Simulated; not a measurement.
# Rh4As4IrLi, r2SCAN: a self-consistent calculation at fixed positions

Program: an electronic-structure code (development build), plane waves with its own PAW datasets. The cell is a stack of two films. It was generated, and needn't be a real material.

## Input

Lengths are in Å, energies in eV and positions fractional. Keys for the starting density, mixing and convergence are left out.

```yaml
crystal:
  lattice:
    - [3.064916, 0.035739, -0.082289]
    - [0.070885, 6.136865, 0.04615]
    - [-0.225856, 0.063862, 8.726641]
  atoms:
    - { symbol: Rh, position: [0.274412, 0.817989, 0.11688] }
    - { symbol: Rh, position: [0.742342, 0.330449, 0.434708] }
    - { symbol: Rh, position: [0.207253, 0.842972, 0.501176] }
    - { symbol: Rh, position: [0.738781, 0.366298, 0.063206] }
    - { symbol: As, position: [0.235339, 0.183027, 0.248569] }
    - { symbol: As, position: [0.759687, 0.670616, 0.337826] }
    - { symbol: As, position: [0.250108, 0.502656, 0.625378] }
    - { symbol: As, position: [0.73992, 0.009967, 0.685846] }
    - { symbol: Ir, position: [0.817189, 0.81946, 0.867402] }
    - { symbol: Li, position: [0.860126, 0.361413, 0.826366] }
kpoints:
  mp_grid: { grid: [6, 3, 2], shift: [0.0, 0.0, 0.5] }
magnetization:
  spin_polarized: false
scf:
  occupations: { method: fermi_dirac, width: 0.022 }
  lower_state_search: "off"
hamiltonian:
  pseudopotentials: { kind: paw }
  xc: r2scan
basis:
  ecutwfc: 500
```

## Result

- Free energy: -57269.9506 eV per cell, -5726.9951 eV per atom (its zero depends on the PAW datasets)
- Energy extrapolated to zero smearing: -57269.9449 eV per cell
- Valence electrons: 148
- k-points at the start of the run: 18
- Spin: not polarised

Electrons near each atom are the smooth valence density's integral over a sphere (radii in Å: Rh 1.40, As 1.40, Ir 1.40, Li 1.40). The spheres may overlap, only waves up to 11 Å⁻¹ are summed, and the values aren't ionic charges.

| Atom | Electrons |
|---|---|
| Rh 1 | 16.21 |
| Rh 2 | 16.69 |
| Rh 3 | 16.76 |
| Rh 4 | 16.17 |
| As 5 | 14.39 |
| As 6 | 14.66 |
| As 7 | 14.30 |
| As 8 | 15.23 |
| Ir 9 | 16.38 |
| Li 10 | 3.44 |

Long-wave Fourier components of the smooth valence density, as its integral over the cell times exp(-iG·r), in electrons:

| h k l | d, Å | Re | Im |
|---|---|---|---|
| 0 0 1 | 8.717 | -14.8 | -12.1 |
| 0 1 0 | 6.135 | 0.80 | 12.3 |
| 0 1 1 | 5.055 | -5.14 | 9.34 |
| 0 1 -1 | 4.980 | 14.3 | -7.00 |
| 0 0 2 | 4.358 | 4.93 | -8.82 |
| 0 1 2 | 3.580 | -17.8 | 2.19 |
| 0 1 -2 | 3.527 | -6.05 | 5.21 |
| 0 2 0 | 3.067 | -17.2 | 30.5 |
| 1 0 0 | 3.061 | 6.25 | 11.3 |
| 1 0 -1 | 2.937 | 8.93 | 3.36 |
| 0 2 1 | 2.908 | -16.5 | 37.8 |
| 0 0 3 | 2.905 | -0.24 | -9.88 |
| 0 2 -1 | 2.879 | -1.78 | -20.9 |
| 1 0 1 | 2.841 | -10.7 | 10.2 |

This state isn't known to be the ground state.
